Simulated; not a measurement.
# Os2C2O6, a composed functional: a self-consistent calculation at fixed positions

Program: an electronic-structure code (development build), plane waves with its own PAW datasets. The cell is a known structure type with other elements put in, then strained and with its atoms displaced. It was generated, and needn't be a real material.

## Input

Lengths are in Å, energies in eV and positions fractional. Keys for the starting density, mixing and convergence are left out.

```yaml
crystal:
  lattice:
    - [4.86422, -0.02465, -0.066727]
    - [-2.453458, 4.224177, 0.078519]
    - [-0.057559, -2.751799, 5.036552]
  atoms:
    - { symbol: Os, position: [0.992718, 0.986504, 0.981927] }
    - { symbol: Os, position: [0.497077, 0.012543, 0.489246] }
    - { symbol: C, position: [0.239003, 0.466341, 0.735825] }
    - { symbol: C, position: [0.74787, 0.471258, 0.237643] }
    - { symbol: O, position: [0.48922, 0.470451, 0.731122] }
    - { symbol: O, position: [0.24517, 0.751345, 0.74557] }
    - { symbol: O, position: [0.983714, 0.234896, 0.756723] }
    - { symbol: O, position: [0.48779, 0.507784, 0.229476] }
    - { symbol: O, position: [0.756281, 0.227201, 0.26534] }
    - { symbol: O, position: [0.996358, 0.749571, 0.23703] }
kpoints:
  mp_grid: { grid: [3, 3, 2], shift: [0, 0, 0] }
magnetization:
  spin_polarized: false
scf:
  occupations: { method: fermi_dirac }
hamiltonian:
  pseudopotentials: { kind: paw }
  xc:
    exchange: hjs_pbesol
    correlation: pbesol
    exx: { coeff: 0.204, omega: 0.16 }
basis:
  ecutwfc: 420
```

## Result

The hybrid ran on the mesh above. Its free energy and density were then corrected to a 5×5×4 mesh, by adding the change that a PBEsol run showed between the two meshes.

- Free energy: -26418.9658 eV per cell, -2641.8966 eV per atom (its zero depends on the PAW datasets)
- Valence electrons: 76
- k-points at the start of the run: 10
- Spin: not polarised

Electrons near each atom are the smooth valence density's integral over a sphere (radii in Å: Os 1.40, C 1.06, O 0.95). The spheres may overlap, only waves up to 11 Å⁻¹ are summed, and the values aren't ionic charges.

| Atom | Electrons |
|---|---|
| Os 1 | 14.59 |
| Os 2 | 14.68 |
| C 3 | 6.25 |
| C 4 | 5.66 |
| O 5 | 6.09 |
| O 6 | 5.86 |
| O 7 | 6.06 |
| O 8 | 5.84 |
| O 9 | 5.98 |
| O 10 | 5.97 |

Long-wave Fourier components of the smooth valence density, as its integral over the cell times exp(-iG·r), in electrons:

| h k l | d, Å | Re | Im |
|---|---|---|---|
| 0 0 1 | 5.064 | -0.03 | 0.65 |
| 1 -1 0 | 4.111 | 0.06 | -0.81 |
| 0 1 -1 | 4.036 | -1.22 | 2.11 |
| 1 0 0 | 4.029 | 0.45 | 0.15 |
| 0 1 0 | 3.717 | 8.26 | -1.43 |
| 1 0 -1 | 3.692 | 7.90 | -1.33 |
| 1 -1 1 | 3.641 | 9.57 | 2.49 |
| 1 -1 -1 | 2.876 | 28.1 | -1.82 |
| 1 0 1 | 2.797 | 28.7 | 2.19 |
| 0 1 -2 | 2.791 | 25.2 | -4.60 |
| 0 0 2 | 2.532 | -11.3 | 0.51 |
| 0 1 1 | 2.490 | 0.79 | 1.97 |
| 1 0 -2 | 2.476 | 0.49 | -1.90 |
| 1 -2 1 | 2.442 | 7.07 | 2.05 |

This state isn't known to be the ground state.
